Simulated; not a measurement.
# Nb4O5FK, PBE: a self-consistent calculation at fixed positions

Program: an electronic-structure code (development build), plane waves with its own PAW datasets. The cell is strained, with displaced atoms. It was generated, and needn't be a real material.

## Input

Lengths are in Å, energies in eV and positions fractional. Keys for the starting density, mixing and convergence are left out.

```yaml
crystal:
  lattice:
    - [4.216121, 0.032838, -0.012781]
    - [0.032838, 4.177524, -0.014176]
    - [-0.025769, -0.02858, 8.476596]
  atoms:
    - { symbol: Nb, position: [0.499769, 0.010451, 0.005769] }
    - { symbol: Nb, position: [0.999319, 0.501042, 0.00189] }
    - { symbol: O, position: [0.005515, 0.988486, 0.000418] }
    - { symbol: Nb, position: [0.494337, 0.501403, 0.236849] }
    - { symbol: Nb, position: [0.494665, 0.492061, 0.764913] }
    - { symbol: F, position: [0.507046, 0.500673, 0.499839] }
    - { symbol: O, position: [0.993751, 0.510983, 0.252745] }
    - { symbol: O, position: [0.497556, 0.99875, 0.246081] }
    - { symbol: O, position: [0.00037, 0.492949, 0.745802] }
    - { symbol: O, position: [0.49537, 0.001807, 0.745211] }
    - { symbol: K, position: [0.004726, 0.99476, 0.498167] }
kpoints:
  mp_grid: { grid: [4, 4, 2], shift: [0.5, 0.5, 0.5] }
magnetization:
  spin_polarized: false
scf:
  occupations: { method: methfessel_paxton, width: 0.0175 }
  lower_state_search: "off"
hamiltonian:
  pseudopotentials: { kind: paw }
  xc: pbe
basis:
  ecutwfc: 420
```

## Result

- Free energy: -23402.7199 eV per cell, -2127.5200 eV per atom (its zero depends on the PAW datasets)
- Energy extrapolated to zero smearing: -23402.7199 eV per cell
- Valence electrons: 98
- k-points at the start of the run: 16
- Spin: not polarised

Electrons near each atom are the smooth valence density's integral over a sphere (radii in Å: Nb 1.40, O 0.95, F 0.96, K 1.40). The spheres may overlap, only waves up to 11 Å⁻¹ are summed, and the values aren't ionic charges.

| Atom | Electrons |
|---|---|
| Nb 1 | 11.75 |
| Nb 2 | 11.72 |
| O 3 | 5.80 |
| Nb 4 | 11.56 |
| Nb 5 | 11.51 |
| F 6 | 6.71 |
| O 7 | 5.71 |
| O 8 | 5.75 |
| O 9 | 5.69 |
| O 10 | 5.70 |
| K 11 | 7.83 |

Long-wave Fourier components of the smooth valence density, as the integral over the cell of the density times exp(-iG·r), in electrons:

| h k l | d, Å | Re | Im |
|---|---|---|---|
| 0 0 1 | 8.476 | 16.3 | -0.68 |
| 0 0 2 | 4.238 | -2.36 | -1.24 |
| 1 0 0 | 4.216 | -12.8 | -0.73 |
| 0 1 0 | 4.177 | -12.7 | -0.20 |
| 1 0 -1 | 3.784 | 2.66 | -0.47 |
| 1 0 1 | 3.766 | 3.18 | -0.14 |
| 0 1 -1 | 3.757 | 2.14 | -0.18 |
| 0 1 1 | 3.737 | 4.42 | -0.63 |
| 1 0 -2 | 2.998 | 16.9 | -0.25 |
| 1 1 0 | 2.991 | -2.80 | 0.89 |
| 0 1 -2 | 2.985 | 16.7 | 1.07 |
| 1 0 2 | 2.980 | 16.7 | 1.14 |
| 0 1 2 | 2.965 | 16.6 | -0.50 |
| 1 -1 0 | 2.944 | -2.73 | -1.83 |

This state isn't known to be the ground state.
